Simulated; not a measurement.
# Al2O4H2, a composed functional: a self-consistent calculation at fixed positions

Program: an electronic-structure code (development build), plane waves with its own PAW datasets. The cell matches entry 9017380 of the Crystallography Open Database, at 1.022 times its volume per atom. It carries a charge of -1 e.

## Input

Lengths are in Å, energies in eV and positions fractional. Keys for the starting density, mixing and convergence are left out.

```yaml
crystal:
  lattice:
    - [2.896876, 0.0, 0.0]
    - [1.448438, -6.164422, 0.0]
    - [0.0, 0.0, -3.735922]
  atoms:
    - { symbol: Al, position: [0.6834, 0.6332, 0.75] }
    - { symbol: Al, position: [0.3166, 0.3668, 0.25] }
    - { symbol: O, position: [0.2901, 0.4198, 0.7687] }
    - { symbol: O, position: [0.7099, 0.5802, 0.2687] }
    - { symbol: O, position: [0.0818, 0.8364, 0.7656] }
    - { symbol: O, position: [0.9182, 0.1636, 0.2656] }
    - { symbol: H, position: [0.0202, 0.9596, 0.6196] }
    - { symbol: H, position: [0.9798, 0.0404, 0.1196] }
kpoints:
  mp_grid: { grid: [4, 2, 3], shift: [0, 0, 0] }
magnetization:
  spin_polarized: false
scf:
  occupations: { method: fermi_dirac, width: 0.1021 }
hamiltonian:
  pseudopotentials: { kind: paw }
  xc: { preset: r2scan0, exx: 0.133 }
total_charge: -1
basis:
  ecutwfc: 500
```

## Result

The hybrid ran on the mesh above. Its free energy and density were then corrected to a 6×3×5 mesh, by adding the change that an r2SCAN run showed between the two meshes.

- Free energy: -3383.2921 eV per cell, -422.9115 eV per atom (its zero depends on the PAW datasets)
- Valence electrons: 33
- k-points at the start of the run: 12
- Spin: not polarised

Electrons near each atom are the smooth valence density's integral over a sphere (radii in Å: Al 1.40, O 0.95, H 0.66). The spheres may overlap, only waves up to 11 Å⁻¹ are summed, and the values aren't ionic charges.

| Atom | Electrons |
|---|---|
| Al 1 | 3.87 |
| Al 2 | 3.87 |
| O 3 | 5.98 |
| O 4 | 5.98 |
| O 5 | 6.06 |
| O 6 | 6.06 |
| H 7 | 1.16 |
| H 8 | 1.16 |

Long-wave Fourier components of the smooth valence density, as the integral over the cell of the density times exp(-iG·r), in electrons:

| h k l | d, Å | Re | Im |
|---|---|---|---|
| 0 1 0 | 6.164 | -4.94 | 0.00 |
| 0 1 1 | 3.195 | -4.49 | 0.01 |
| 0 1 -1 | 3.195 | 4.49 | 0.01 |
| 0 2 0 | 3.082 | 1.46 | 0.00 |
| 1 0 0 | 2.820 | 6.05 | 0.00 |
| 1 1 0 | 2.820 | 6.05 | 0.00 |
| 0 2 1 | 2.377 | -13.1 | 1.19 |
| 0 2 -1 | 2.377 | 13.1 | 1.19 |
| 1 2 0 | 2.368 | 6.21 | 0.00 |
| 1 -1 0 | 2.368 | 6.21 | 0.00 |
| 1 0 1 | 2.251 | 10.5 | -1.09 |
| 1 0 -1 | 2.251 | -10.5 | -1.09 |
| 1 1 1 | 2.251 | -10.5 | 1.09 |
| 1 1 -1 | 2.251 | 10.5 | 1.09 |

This state isn't known to be the ground state.
